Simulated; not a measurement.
# CoSe4Cu2Sn, r2SCAN: a self-consistent calculation at fixed positions

Program: an electronic-structure code (development build), plane waves with its own PAW datasets. The cell is a crystal's, with a point defect. It was generated, and needn't be a real material. It carries a charge of +1 e.

## Input

Lengths are in Å, energies in eV and positions fractional. Keys for the starting density, mixing and convergence are left out.

```yaml
crystal:
  lattice:
    - [-0.065311, 5.848753, -0.055685]
    - [5.961597, -0.065311, -0.007944]
    - [2.956072, 2.947305, -5.624898]
  atoms:
    - { symbol: Co, position: [0.005422, 0.002273, 0.998821] }
    - { symbol: Se, position: [0.369626, 0.366455, 0.731628] }
    - { symbol: Se, position: [0.616407, 0.105718, 0.262172] }
    - { symbol: Se, position: [0.883427, 0.883011, 0.749269] }
    - { symbol: Se, position: [0.116823, 0.639817, 0.263118] }
    - { symbol: Cu, position: [0.499952, 0.509901, 0.989925] }
    - { symbol: Sn, position: [0.743014, 0.241989, 0.502044] }
    - { symbol: Cu, position: [0.247895, 0.753283, 0.501418] }
kpoints:
  mp_grid: { grid: [4, 4, 3], shift: [0.0, 0.5, 0.5] }
magnetization:
  spin_polarized: false
scf:
  occupations: { method: gaussian, width: 0.1218 }
  lower_state_search: "off"
hamiltonian:
  pseudopotentials: { kind: paw }
  xc: r2scan
total_charge: 1
basis:
  ecutwfc: 500
```

## Result

- Free energy: -46353.1990 eV per cell, -5794.1499 eV per atom (its zero depends on the PAW datasets)
- Energy extrapolated to zero smearing: -46353.1649 eV per cell
- Valence electrons: 132
- k-points at the start of the run: 24
- Spin: not polarised

Electrons near each atom are the smooth valence density's integral over a sphere (radii in Å: Co 1.39, Se 1.40, Cu 1.40, Sn 1.40). The spheres may overlap, only waves up to 11 Å⁻¹ are summed, and the values aren't ionic charges.

| Atom | Electrons |
|---|---|
| Co 1 | 16.25 |
| Se 2 | 15.08 |
| Se 3 | 15.03 |
| Se 4 | 15.04 |
| Se 5 | 15.00 |
| Cu 6 | 18.14 |
| Sn 7 | 12.31 |
| Cu 8 | 18.43 |

Long-wave Fourier components of the smooth valence density, as the integral over the cell of the density times exp(-iG·r), in electrons:

| h k l | d, Å | Re | Im |
|---|---|---|---|
| 0 0 1 | 5.592 | -0.11 | 1.50 |
| 0 1 1 | 5.267 | 1.02 | -6.15 |
| 0 1 0 | 5.253 | 1.98 | 7.95 |
| 1 0 1 | 5.223 | 0.00 | 6.61 |
| 1 0 0 | 5.141 | -1.51 | -7.41 |
| 1 -1 0 | 4.221 | 4.36 | -1.03 |
| 1 1 1 | 4.128 | 4.46 | -2.76 |
| 1 -1 1 | 3.389 | 52.3 | 48.5 |
| 1 -1 -1 | 3.350 | 53.4 | -45.7 |
| 1 1 2 | 3.347 | 52.7 | -44.8 |
| 1 1 0 | 3.296 | 50.6 | 44.8 |
| 1 0 2 | 3.172 | -4.71 | -6.37 |
| 0 1 2 | 3.165 | -6.13 | 6.30 |
| 0 1 -1 | 3.156 | -4.42 | -3.40 |

This state isn't known to be the ground state. Spin polarisation was switched off, and a magnetic state may lie much lower.
